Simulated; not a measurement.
# K2Sn2Sb2, PBEsol: a self-consistent calculation at fixed positions

Program: an electronic-structure code (development build), plane waves with its own PAW datasets. The cell is strained, with displaced atoms. It was generated, and needn't be a real material.

## Input

Lengths are in Å, energies in eV and positions fractional. Keys for the starting density, mixing and convergence are left out.

```yaml
crystal:
  lattice:
    - [2.195896, 3.751759, -0.001218]
    - [-2.268053, 3.793419, -0.015567]
    - [0.043345, -0.029276, 13.415948]
  atoms:
    - { symbol: K, position: [0.316679, 0.334696, 0.698721] }
    - { symbol: K, position: [0.657591, 0.67193, 0.203362] }
    - { symbol: Sn, position: [0.993617, 0.992189, 0.003609] }
    - { symbol: Sn, position: [0.995141, 0.998562, 0.499058] }
    - { symbol: Sb, position: [0.340135, 0.335584, 0.396663] }
    - { symbol: Sb, position: [0.664107, 0.658809, 0.897544] }
kpoints:
  mp_grid: { grid: [5, 5, 2], shift: [0.0, 0.5, 0.5] }
magnetization:
  spin_polarized: false
scf:
  occupations: { method: cold, width: 0.0778 }
  lower_state_search: "off"
hamiltonian:
  pseudopotentials: { kind: paw }
  xc: pbesol
basis:
  ecutwfc: 420
```

## Result

- Free energy: -27749.6904 eV per cell, -4624.9484 eV per atom (its zero depends on the PAW datasets)
- Energy extrapolated to zero smearing: -27749.6904 eV per cell
- Valence electrons: 76
- k-points at the start of the run: 25
- Spin: not polarised

Electrons near each atom are the smooth valence density's integral over a sphere (radii in Å: K 1.40, Sn 1.40, Sb 1.40). The spheres may overlap, only waves up to 11 Å⁻¹ are summed, and the values aren't ionic charges.

| Atom | Electrons |
|---|---|
| K 1 | 7.82 |
| K 2 | 7.82 |
| Sn 3 | 12.21 |
| Sn 4 | 12.22 |
| Sb 5 | 13.14 |
| Sb 6 | 13.12 |

Long-wave Fourier components of the smooth valence density, as its integral over the cell times exp(-iG·r), in electrons:

| h k l | d, Å | Re | Im |
|---|---|---|---|
| 0 0 1 | 13.416 | -0.18 | -0.53 |
| 0 0 2 | 6.708 | 19.4 | 16.3 |
| 0 0 3 | 4.472 | 0.49 | -0.37 |
| 0 1 0 | 3.873 | 2.50 | 0.48 |
| 1 0 0 | 3.810 | 2.66 | 0.36 |
| 1 1 0 | 3.772 | 3.65 | 0.81 |
| 0 1 -1 | 3.729 | 0.70 | 18.3 |
| 0 1 1 | 3.714 | -0.98 | 17.0 |
| 1 0 1 | 3.668 | -0.83 | 18.0 |
| 1 0 -1 | 3.662 | 0.80 | 16.5 |
| 1 1 -1 | 3.635 | -1.42 | -16.5 |
| 1 1 1 | 3.627 | 1.98 | -17.9 |
| 0 1 -2 | 3.366 | 19.4 | 7.46 |
| 0 0 4 | 3.354 | 4.88 | 19.7 |

This state isn't known to be the ground state.
